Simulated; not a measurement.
# LiBr, PBE: a self-consistent calculation at fixed positions

Program: an electronic-structure code (development build), plane waves with its own PAW datasets. The cell is strained, with displaced atoms. It was generated, and needn't be a real material.

## Input

Lengths are in Å, energies in eV and positions fractional. Keys for the starting density, mixing and convergence are left out.

```yaml
crystal:
  lattice:
    - [-0.005648, 2.824056, 2.847008]
    - [2.866183, 0.002728, 2.838632]
    - [2.862458, 2.811955, 0.006453]
  atoms:
    - { symbol: Li, position: [0.942844, 0.971802, 0.97941] }
    - { symbol: Br, position: [0.525227, 0.456778, 0.493241] }
kpoints:
  mp_grid: { grid: [6, 6, 6], shift: [0.0, 0.5, 0.5] }
magnetization:
  spin_polarized: false
scf:
  occupations: { method: gaussian, width: 0.1137 }
  lower_state_search: "off"
hamiltonian:
  pseudopotentials: { kind: paw }
  xc: pbe
basis:
  ecutwfc: 420
```

## Result

- Free energy: -2990.9184 eV per cell, -1495.4592 eV per atom (its zero depends on the PAW datasets)
- Energy extrapolated to zero smearing: -2990.9184 eV per cell
- Valence electrons: 10
- k-points at the start of the run: 108
- Spin: not polarised

Electrons near each atom are the smooth valence density's integral over a sphere (radii in Å: Li 1.40, Br 1.40). The spheres may overlap, only waves up to 11 Å⁻¹ are summed, and the values aren't ionic charges.

| Atom | Electrons |
|---|---|
| Li 1 | 2.47 |
| Br 2 | 6.12 |

Long-wave Fourier components of the smooth valence density, as its integral over the cell times exp(-iG·r), in electrons:

| h k l | d, Å | Re | Im |
|---|---|---|---|
| 1 0 0 | 3.291 | -1.59 | 1.24 |
| 1 1 1 | 3.282 | -1.87 | 0.68 |
| 0 1 0 | 3.277 | -1.40 | -0.58 |
| 0 0 1 | 3.272 | -1.50 | 0.11 |
| 0 1 1 | 2.867 | 4.18 | 1.34 |
| 1 1 0 | 2.840 | 4.05 | 1.19 |
| 1 0 1 | 2.817 | 4.03 | 0.54 |
| 1 0 -1 | 2.018 | 2.23 | 0.19 |
| 1 2 1 | 2.017 | 1.71 | 1.45 |
| 1 -1 0 | 2.013 | 2.17 | -0.04 |
| 1 1 2 | 2.006 | 1.78 | 1.22 |
| 2 1 1 | 2.005 | 1.51 | 1.28 |
| 0 1 -1 | 1.994 | 2.19 | 0.23 |
| 1 -1 -1 | 1.727 | 1.21 | 0.19 |

This state isn't known to be the ground state.
